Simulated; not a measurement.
# Ge, r2SCAN with spin-orbit coupling: a self-consistent calculation at fixed positions

Program: an electronic-structure code (development build), plane waves with its own PAW datasets. The cell is a known structure type with other elements put in, at an estimated volume. It was generated, and needn't be a real material.

## Input

Lengths are in Å, energies in eV and positions fractional. Keys for the starting density, mixing and convergence are left out.

```yaml
crystal:
  lattice:
    - [0.0, 2.050137, 2.050137]
    - [2.050137, 0.0, 2.050137]
    - [2.050137, 2.050137, 0.0]
  atoms:
    - { symbol: Ge, position: [0.0, 0.0, 0.0] }
kpoints:
  mp_grid: { grid: [7, 7, 7], shift: [0.0, 0.0, 0.0] }
magnetization:
  noncollinear: true
  spin_orbit: true
scf:
  occupations: { method: fermi_dirac }
hamiltonian:
  pseudopotentials: { kind: paw_fr }
  xc: r2scan
basis:
  ecutwfc: 500
```

## Result

- Free energy: -4299.5482 eV per cell, -4299.5482 eV per atom (its zero depends on the PAW datasets)
- Energy extrapolated to zero smearing: -4299.5404 eV per cell
- Valence electrons: 14
- k-points at the start of the run: 20
- Spin: spinor wavefunctions, with every site's spin moment under 0.01 μB

Electrons near each atom are the smooth valence density's integral over a sphere (radii in Å: Ge 1.40). The spheres may overlap, only waves up to 11 Å⁻¹ are summed, and the values aren't ionic charges.

| Atom | Electrons |
|---|---|
| Ge 1 | 12.83 |

Long-wave Fourier components of the smooth valence density, as its integral over the cell times exp(-iG·r), in electrons:

| h k l | d, Å | Re | Im |
|---|---|---|---|
| 0 0 1 | 2.367 | 8.28 | 0.00 |
| 0 1 0 | 2.367 | 8.28 | 0.00 |
| 1 0 0 | 2.367 | 8.28 | 0.00 |
| 1 1 1 | 2.367 | 8.28 | 0.00 |
| 0 1 1 | 2.050 | 7.41 | 0.00 |
| 1 0 1 | 2.050 | 7.41 | 0.00 |
| 1 1 0 | 2.050 | 7.41 | 0.00 |
| 0 1 -1 | 1.450 | 5.44 | 0.00 |
| 1 0 -1 | 1.450 | 5.44 | 0.00 |
| 1 1 2 | 1.450 | 5.44 | 0.00 |
| 1 2 1 | 1.450 | 5.44 | 0.00 |
| 1 -1 0 | 1.450 | 5.44 | 0.00 |
| 2 1 1 | 1.450 | 5.44 | 0.00 |
| 0 1 2 | 1.236 | 4.49 | 0.00 |

This state isn't known to be the ground state.
